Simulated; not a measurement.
# NdBr, PBE: a self-consistent calculation at fixed positions

Program: an electronic-structure code (development build), plane waves with its own PAW datasets. The cell is a known structure type with other elements put in, at an estimated volume. It was generated, and needn't be a real material.

## Input

Lengths are in Å, energies in eV and positions fractional. Keys for the starting density, mixing and convergence are left out.

```yaml
crystal:
  lattice:
    - [0.0, 3.048597, 3.048597]
    - [3.048597, 0.0, 3.048597]
    - [3.048597, 3.048597, 0.0]
  atoms:
    - { symbol: Nd, position: [0.0, 0.0, 0.0] }
    - { symbol: Br, position: [0.5, 0.5, 0.5] }
kpoints:
  mp_grid: { grid: [5, 5, 5], shift: [0.0, 0.0, 0.0] }
magnetization:
  spin_polarized: false
scf:
  occupations: { method: fermi_dirac }
  lower_state_search: "off"
hamiltonian:
  pseudopotentials: { kind: paw }
  xc: pbe
basis:
  ecutwfc: 420
```

## Result

- Free energy: -10114.9942 eV per cell, -5057.4971 eV per atom (its zero depends on the PAW datasets)
- Energy extrapolated to zero smearing: -10114.6834 eV per cell
- Valence electrons: 21
- k-points at the start of the run: 10
- Spin: not polarised

Electrons near each atom are the smooth valence density's integral over a sphere (radii in Å: Nd 1.40, Br 1.40). The spheres may overlap, only waves up to 11 Å⁻¹ are summed, and the values aren't ionic charges.

| Atom | Electrons |
|---|---|
| Nd 1 | 11.60 |
| Br 2 | 6.18 |

Long-wave Fourier components of the smooth valence density, as its integral over the cell times exp(-iG·r), in electrons:

| h k l | d, Å | Re | Im |
|---|---|---|---|
| 0 0 1 | 3.520 | 4.25 | 0.00 |
| 0 1 0 | 3.520 | 4.25 | 0.00 |
| 1 0 0 | 3.520 | 4.25 | 0.00 |
| 1 1 1 | 3.520 | 4.25 | 0.00 |
| 0 1 1 | 3.049 | 9.59 | 0.00 |
| 1 0 1 | 3.049 | 9.59 | 0.00 |
| 1 1 0 | 3.049 | 9.59 | 0.00 |
| 0 1 -1 | 2.156 | 5.00 | 0.00 |
| 1 0 -1 | 2.156 | 5.00 | 0.00 |
| 1 1 2 | 2.156 | 5.00 | 0.00 |
| 1 2 1 | 2.156 | 5.00 | 0.00 |
| 1 -1 0 | 2.156 | 5.00 | 0.00 |
| 2 1 1 | 2.156 | 5.00 | 0.00 |
| 1 1 -1 | 1.838 | 2.16 | 0.00 |

This state isn't known to be the ground state.
